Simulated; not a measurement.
# Be2, r2SCAN: a self-consistent calculation at fixed positions

Program: an electronic-structure code (development build), plane waves with its own PAW datasets. The cell matches entry 9012007 of the Crystallography Open Database, at 0.995 times its volume per atom.

## Input

Lengths are in Å, energies in eV and positions fractional. Keys for the starting density, mixing and convergence are left out.

```yaml
crystal:
  lattice:
    - [2.28227014, 0.0, 0.0]
    - [-1.14113507, 1.97650306, 0.0]
    - [0.0, 0.0, 3.57866509]
  atoms:
    - { symbol: Be, position: [0.33333, 0.66667, 0.25] }
    - { symbol: Be, position: [0.66666, 0.33333, 0.75] }
kpoints:
  mp_grid: { grid: [9, 9, 5], shift: [0.0, 0.0, 0.5] }
magnetization:
  spin_polarized: false
scf:
  occupations: { method: fermi_dirac }
  lower_state_search: "off"
hamiltonian:
  pseudopotentials: { kind: paw }
  xc: r2scan
basis:
  ecutwfc: 500
```

## Result

- Free energy: -186.6932 eV per cell, -93.3466 eV per atom (its zero depends on the PAW datasets)
- Energy extrapolated to zero smearing: -186.6911 eV per cell
- Valence electrons: 4
- k-points at the start of the run: 36
- Spin: not polarised

Electrons near each atom are the smooth valence density's integral over a sphere (radii in Å: Be 1.31). The spheres may overlap, only waves up to 11 Å⁻¹ are summed, and the values aren't ionic charges.

| Atom | Electrons |
|---|---|
| Be 1 | 2.35 |
| Be 2 | 2.35 |

Long-wave Fourier components of the smooth valence density, as its integral over the cell times exp(-iG·r), in electrons:

| h k l | d, Å | Re | Im |
|---|---|---|---|
| 0 1 0 | 1.976 | -0.07 | 0.00 |
| 1 0 0 | 1.976 | -0.07 | 0.00 |
| 1 -1 0 | 1.976 | -0.07 | 0.00 |
| 0 0 2 | 1.789 | 0.08 | 0.00 |
| 0 1 1 | 1.730 | -0.10 | 0.00 |
| 0 1 -1 | 1.730 | 0.10 | 0.00 |
| 1 0 1 | 1.730 | 0.10 | 0.00 |
| 1 0 -1 | 1.730 | -0.10 | 0.00 |
| 1 -1 1 | 1.730 | -0.10 | 0.00 |
| 1 -1 -1 | 1.730 | 0.10 | 0.00 |
| 0 1 2 | 1.327 | -0.04 | 0.00 |
| 0 1 -2 | 1.327 | -0.04 | 0.00 |
| 1 0 2 | 1.327 | -0.04 | 0.00 |
| 1 0 -2 | 1.327 | -0.04 | 0.00 |

This state isn't known to be the ground state.
